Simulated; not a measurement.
# TlTi2F6Mo, r2SCAN: a self-consistent calculation at fixed positions

Program: an electronic-structure code (development build), plane waves with its own PAW datasets. The cell is a known structure type with other elements put in, at an estimated volume. It was generated, and needn't be a real material.

## Input

Lengths are in Å, energies in eV and positions fractional. Keys for the starting density, mixing and convergence are left out.

```yaml
crystal:
  lattice:
    - [0.0, 4.16763, 4.16763]
    - [4.16763, 0.0, 4.16763]
    - [4.16763, 4.16763, 0.0]
  atoms:
    - { symbol: Tl, position: [0.5, 0.5, 0.5] }
    - { symbol: Ti, position: [0.25, 0.25, 0.25] }
    - { symbol: Ti, position: [0.75, 0.75, 0.75] }
    - { symbol: F, position: [0.782, 0.218, 0.218] }
    - { symbol: F, position: [0.218, 0.782, 0.218] }
    - { symbol: F, position: [0.218, 0.782, 0.782] }
    - { symbol: F, position: [0.782, 0.218, 0.782] }
    - { symbol: F, position: [0.218, 0.218, 0.782] }
    - { symbol: F, position: [0.782, 0.782, 0.218] }
    - { symbol: Mo, position: [0.0, 0.0, 0.0] }
kpoints:
  mp_grid: { grid: [4, 4, 4], shift: [0.0, 0.0, 0.0] }
magnetization:
  spin_polarized: false
scf:
  occupations: { method: fermi_dirac }
  lower_state_search: "off"
hamiltonian:
  pseudopotentials: { kind: paw }
  xc: r2scan
basis:
  ecutwfc: 500
```

## Result

- Free energy: -26283.6342 eV per cell, -2628.3634 eV per atom (its zero depends on the PAW datasets)
- Energy extrapolated to zero smearing: -26283.4365 eV per cell
- Valence electrons: 93
- k-points at the start of the run: 8
- Spin: not polarised

Electrons near each atom are the smooth valence density's integral over a sphere (radii in Å: Tl 1.40, Ti 1.40, F 0.96, Mo 1.40). The spheres may overlap, only waves up to 11 Å⁻¹ are summed, and the values aren't ionic charges.

| Atom | Electrons |
|---|---|
| Tl 1 | 11.39 |
| Ti 2 | 10.42 |
| Ti 3 | 10.42 |
| F 4 | 6.85 |
| F 5 | 6.85 |
| F 6 | 6.85 |
| F 7 | 6.85 |
| F 8 | 6.85 |
| F 9 | 6.85 |
| Mo 10 | 15.02 |

Long-wave Fourier components of the smooth valence density, as its integral over the cell times exp(-iG·r), in electrons:

| h k l | d, Å | Re | Im |
|---|---|---|---|
| 0 0 1 | 4.812 | 8.36 | 0.00 |
| 0 1 0 | 4.812 | 8.36 | 0.00 |
| 1 0 0 | 4.812 | 8.36 | 0.00 |
| 1 1 1 | 4.812 | 8.36 | 0.00 |
| 0 1 1 | 4.168 | 14.5 | 0.00 |
| 1 0 1 | 4.168 | 14.5 | 0.00 |
| 1 1 0 | 4.168 | 14.5 | 0.00 |
| 0 1 -1 | 2.947 | 19.7 | 0.00 |
| 1 0 -1 | 2.947 | 19.7 | 0.00 |
| 1 1 2 | 2.947 | 19.7 | 0.00 |
| 1 2 1 | 2.947 | 19.7 | 0.00 |
| 1 -1 0 | 2.947 | 19.7 | 0.00 |
| 2 1 1 | 2.947 | 19.7 | 0.00 |
| 0 1 2 | 2.513 | -0.94 | 0.00 |

This state isn't known to be the ground state.
